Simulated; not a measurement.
# As4Ge2S4, PBE: a self-consistent calculation at fixed positions

Program: an electronic-structure code (development build), plane waves with its own PAW datasets. The cell is a known structure type with other elements put in, at an estimated volume. It was generated, and needn't be a real material.

## Input

Lengths are in Å, energies in eV and positions fractional. Keys for the starting density, mixing and convergence are left out.

```yaml
crystal:
  lattice:
    - [0.0, 3.78147, 0.0]
    - [5.133973, -1.890735, 0.0]
    - [-0.045045, 1.890735, -10.790074]
  atoms:
    - { symbol: As, position: [0.9548, 0.7341, 0.8245] }
    - { symbol: As, position: [0.0452, 0.2659, 0.1755] }
    - { symbol: As, position: [0.8119, 0.2259, 0.6021] }
    - { symbol: As, position: [0.1881, 0.7741, 0.3979] }
    - { symbol: Ge, position: [0.3942, 0.7728, 0.9844] }
    - { symbol: Ge, position: [0.6058, 0.2272, 0.0156] }
    - { symbol: S, position: [0.2114, 0.1852, 0.7624] }
    - { symbol: S, position: [0.7886, 0.8148, 0.2376] }
    - { symbol: S, position: [0.5937, 0.779, 0.5916] }
    - { symbol: S, position: [0.4063, 0.221, 0.4084] }
kpoints:
  mp_grid: { grid: [5, 4, 2], shift: [0.0, 0.0, 0.0] }
magnetization:
  spin_polarized: false
scf:
  occupations: { method: cold, width: 0.0414 }
  lower_state_search: "off"
hamiltonian:
  pseudopotentials: { kind: paw }
  xc: pbe
basis:
  ecutwfc: 420
```

## Result

- Free energy: -31621.4330 eV per cell, -3162.1433 eV per atom (its zero depends on the PAW datasets)
- Energy extrapolated to zero smearing: -31621.4330 eV per cell
- Valence electrons: 112
- k-points at the start of the run: 22
- Spin: not polarised

Electrons near each atom are the smooth valence density's integral over a sphere (radii in Å: As 1.40, Ge 1.40, S 1.32). The spheres may overlap, only waves up to 11 Å⁻¹ are summed, and the values aren't ionic charges.

| Atom | Electrons |
|---|---|
| As 1 | 13.93 |
| As 2 | 13.93 |
| As 3 | 13.80 |
| As 4 | 13.80 |
| Ge 5 | 12.85 |
| Ge 6 | 12.85 |
| S 7 | 5.21 |
| S 8 | 5.21 |
| S 9 | 5.22 |
| S 10 | 5.22 |

Long-wave Fourier components of the smooth valence density, as its integral over the cell times exp(-iG·r), in electrons:

| h k l | d, Å | Re | Im |
|---|---|---|---|
| 0 0 1 | 10.790 | 8.22 | 0.00 |
| 0 0 2 | 5.395 | 10.5 | 0.00 |
| 0 1 0 | 5.134 | 9.88 | 0.00 |
| 0 1 -1 | 4.643 | 4.77 | 0.00 |
| 0 1 1 | 4.628 | -8.40 | 0.00 |
| 0 1 -2 | 3.727 | 39.4 | 0.00 |
| 0 1 2 | 3.711 | -32.9 | 0.00 |
| 0 0 3 | 3.597 | 5.45 | 0.00 |
| 1 0 0 | 3.502 | 9.00 | 0.00 |
| 1 -1 1 | 3.502 | 9.00 | 0.00 |
| 1 0 1 | 3.501 | -20.8 | 0.00 |
| 1 -1 0 | 3.501 | -20.8 | 0.00 |
| 1 -1 2 | 3.184 | 2.75 | 0.00 |
| 1 0 -1 | 3.184 | 2.74 | 0.00 |

This state isn't known to be the ground state.
